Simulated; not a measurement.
# Rb2Tm2O4, PBEsol +U: a self-consistent calculation at fixed positions

Program: an electronic-structure code (development build), plane waves with its own PAW datasets. The cell is a known structure type with other elements put in, at an estimated volume. It was generated, and needn't be a real material.

## Input

Lengths are in Å, energies in eV and positions fractional. Keys for the starting density, mixing and convergence are left out.

```yaml
crystal:
  lattice:
    - [3.401947, 0.0, 0.0]
    - [-1.700974, 2.946176, 0.0]
    - [0.0, -3.928228, 12.773972]
  atoms:
    - { symbol: Rb, position: [0.0, 0.0, 0.0], spin: 0.0 }
    - { symbol: Rb, position: [0.0, 0.0, 0.5], spin: 0.0 }
    - { symbol: Tm, position: [0.5, 0.0, 0.25], spin: 2.0 }
    - { symbol: Tm, position: [0.5, 0.0, 0.75], spin: -2.0 }
    - { symbol: O, position: [0.223, 0.446, 0.3345], spin: 0.0 }
    - { symbol: O, position: [0.223, 0.446, 0.8345], spin: 0.0 }
    - { symbol: O, position: [0.777, 0.554, 0.1655], spin: 0.0 }
    - { symbol: O, position: [0.777, 0.554, 0.6655], spin: 0.0 }
kpoints:
  mp_grid: { grid: [6, 6, 2], shift: [0.0, 0.5, 0.5] }
magnetization:
  spin_polarized: true
scf:
  occupations: { method: fermi_dirac }
hamiltonian:
  pseudopotentials: { kind: paw }
  xc: pbesol
  hubbard:
    projectors: all-electron-ortho-atomic
    sites:
      - { species: Tm, l: f, u_eff: 4.23 }
      - { species: O, l: p, u_eff: 0.0 }
    v: [{ species: [Tm, O], l: [f, p], v: 0.78, r_cut: 2.689 }]
basis:
  ecutwfc: 420
```

## Result

- Free energy: -34277.6536 eV per cell, -4284.7067 eV per atom (its zero depends on the PAW datasets)
- Energy extrapolated to zero smearing: -34277.6536 eV per cell
- Valence electrons: 88
- k-points at the start of the run: 36 (the crystal's symmetry wasn't imposed)
- Spin: collinear
- Total spin moment of the cell: about 0.0 μB

Electrons near each atom are the smooth valence density's integral over a sphere (radii in Å: Rb 1.40, Tm 1.40, O 0.95). The spheres may overlap, only waves up to 11 Å⁻¹ are summed, and the values aren't ionic charges. The spin moments are the program's own, from other spheres that don't overlap.

| Atom | Electrons | Spin moment, μB |
|---|---|---|
| Rb 1 | 7.54 | 0.00 |
| Rb 2 | 7.54 | 0.00 |
| Tm 3 | 21.08 | 1.90 |
| Tm 4 | 21.08 | -1.90 |
| O 5 | 5.68 | 0.03 |
| O 6 | 5.68 | -0.03 |
| O 7 | 5.68 | 0.03 |
| O 8 | 5.68 | -0.03 |

Long-wave Fourier components of the smooth valence density, as its integral over the cell times exp(-iG·r), in electrons:

| h k l | d, Å | Re | Im |
|---|---|---|---|
| 0 0 2 | 6.387 | -38.0 | 0.00 |
| 0 0 4 | 3.193 | 31.3 | 0.00 |
| 0 1 -2 | 2.912 | -19.6 | 0.00 |
| 1 -1 0 | 2.912 | -19.6 | 0.00 |
| 1 0 0 | 2.912 | -19.6 | 0.00 |
| 0 1 0 | 2.816 | 21.2 | 0.00 |
| 1 -1 2 | 2.816 | 21.2 | 0.00 |
| 1 0 -2 | 2.816 | 21.2 | 0.00 |
| 0 1 -4 | 2.510 | 46.7 | 0.00 |
| 1 -1 -2 | 2.510 | 46.7 | 0.00 |
| 1 0 2 | 2.510 | 46.7 | 0.00 |
| 0 1 2 | 2.336 | -10.0 | 0.00 |
| 1 -1 4 | 2.336 | -9.99 | 0.00 |
| 1 0 -4 | 2.336 | -10.0 | 0.00 |

This state isn't known to be the ground state. An open f shell has many self-consistent states, and a run often ends in a higher one.
